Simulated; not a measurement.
# Pb3, r2SCAN: a self-consistent calculation at fixed positions

Program: an electronic-structure code (development build), plane waves with its own PAW datasets. The cell is a crystal's, with a point defect. It was generated, and needn't be a real material.

## Input

Lengths are in Å, energies in eV and positions fractional. Keys for the starting density, mixing and convergence are left out.

```yaml
crystal:
  lattice:
    - [4.953471, -0.000995, 0.034772]
    - [-0.000995, 4.748943, 0.047411]
    - [0.034772, 0.047411, 4.758942]
  atoms:
    - { symbol: Pb, position: [0.001877, 0.520789, 0.496356] }
    - { symbol: Pb, position: [0.489937, 0.012303, 0.510743] }
    - { symbol: Pb, position: [0.516802, 0.542593, 0.017809] }
kpoints:
  mp_grid: { grid: [4, 4, 4], shift: [0.0, 0.5, 0.0] }
magnetization:
  spin_polarized: false
scf:
  occupations: { method: fermi_dirac, width: 0.0178 }
  lower_state_search: "off"
hamiltonian:
  pseudopotentials: { kind: paw }
  xc: r2scan
basis:
  ecutwfc: 500
```

## Result

- Free energy: -35762.2094 eV per cell, -11920.7365 eV per atom (its zero depends on the PAW datasets)
- Energy extrapolated to zero smearing: -35762.2081 eV per cell
- Valence electrons: 42
- k-points at the start of the run: 32
- Spin: not polarised

Electrons near each atom are the smooth valence density's integral over a sphere (radii in Å: Pb 1.40). The spheres may overlap, only waves up to 11 Å⁻¹ are summed, and the values aren't ionic charges.

| Atom | Electrons |
|---|---|
| Pb 1 | 11.93 |
| Pb 2 | 11.95 |
| Pb 3 | 11.96 |

Long-wave Fourier components of the smooth valence density, as its integral over the cell times exp(-iG·r), in electrons:

| h k l | d, Å | Re | Im |
|---|---|---|---|
| 1 0 0 | 4.953 | -10.7 | 0.33 |
| 0 0 1 | 4.758 | -10.6 | -0.71 |
| 0 1 0 | 4.748 | -10.1 | 3.34 |
| 1 0 1 | 3.456 | -8.30 | 1.71 |
| 1 -1 0 | 3.429 | -8.40 | -0.82 |
| 1 1 0 | 3.427 | -8.92 | -1.77 |
| 1 0 -1 | 3.407 | -8.47 | 1.33 |
| 0 1 1 | 3.395 | -7.72 | 3.41 |
| 0 1 -1 | 3.328 | -8.21 | 0.09 |
| 1 1 1 | 2.813 | 20.0 | -4.64 |
| 1 -1 -1 | 2.788 | 20.2 | 3.94 |
| 1 -1 1 | 2.776 | 20.4 | 1.81 |
| 1 1 -1 | 2.749 | 20.0 | -2.51 |
| 2 0 0 | 2.477 | 17.6 | -0.64 |

This state isn't known to be the ground state.
